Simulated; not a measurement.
# O3V2Rb2, PBE: a self-consistent calculation at fixed positions

Program: an electronic-structure code (development build), plane waves with its own PAW datasets. The cell is a known structure type with other elements put in, at an estimated volume. It was generated, and needn't be a real material.

## Input

Lengths are in Å, energies in eV and positions fractional. Keys for the starting density, mixing and convergence are left out.

```yaml
crystal:
  lattice:
    - [2.85765275, 4.94959843, 0.0]
    - [-2.85765275, 4.94959843, 0.0]
    - [0.0, -3.29972931, 4.72707224]
  atoms:
    - { symbol: O, position: [0.0, 0.0, 0.5] }
    - { symbol: O, position: [0.5, 0.0, 0.5] }
    - { symbol: O, position: [0.0, 0.5, 0.5] }
    - { symbol: V, position: [0.2351, 0.2351, 0.7053] }
    - { symbol: V, position: [0.7649, 0.7649, 0.2947] }
    - { symbol: Rb, position: [0.0, 0.0, 0.0] }
    - { symbol: Rb, position: [0.5, 0.5, 0.5] }
kpoints:
  mp_grid: { grid: [4, 4, 4], shift: [0.0, 0.0, 0.0] }
magnetization:
  spin_polarized: false
scf:
  occupations: { method: methfessel_paxton, width: 0.2151 }
hamiltonian:
  pseudopotentials: { kind: paw }
  xc: pbe
basis:
  ecutwfc: 420
```

## Result

- Free energy: -14062.1313 eV per cell, -2008.8759 eV per atom (its zero depends on the PAW datasets)
- Energy extrapolated to zero smearing: -14062.1197 eV per cell
- Valence electrons: 62
- k-points at the start of the run: 13
- Spin: not polarised

Electrons near each atom are the smooth valence density's integral over a sphere (radii in Å: O 0.95, V 1.40, Rb 1.40). The spheres may overlap, only waves up to 11 Å⁻¹ are summed, and the values aren't ionic charges.

| Atom | Electrons |
|---|---|
| O 1 | 5.65 |
| O 2 | 5.65 |
| O 3 | 5.65 |
| V 4 | 12.54 |
| V 5 | 12.54 |
| Rb 6 | 7.54 |
| Rb 7 | 7.54 |

Long-wave Fourier components of the smooth valence density, as its integral over the cell times exp(-iG·r), in electrons:

| h k l | d, Å | Re | Im |
|---|---|---|---|
| 0 0 1 | 4.727 | -22.0 | 0.00 |
| 1 0 0 | 4.673 | 7.33 | 0.00 |
| 0 1 0 | 4.673 | 7.33 | 0.00 |
| 1 1 -1 | 4.673 | 7.33 | 0.00 |
| 1 0 -1 | 4.059 | -13.1 | 0.00 |
| 0 1 -1 | 4.059 | -13.1 | 0.00 |
| 1 1 0 | 4.059 | -13.1 | 0.00 |
| 0 1 1 | 2.882 | 18.3 | 0.00 |
| 1 0 1 | 2.882 | 18.3 | 0.00 |
| 1 1 -2 | 2.882 | 18.3 | 0.00 |
| 1 -1 0 | 2.858 | 19.5 | 0.00 |
| 2 1 -1 | 2.858 | 19.5 | 0.00 |
| 1 2 -1 | 2.858 | 19.5 | 0.00 |
| 1 0 -2 | 2.461 | 10.2 | 0.00 |

This state isn't known to be the ground state.
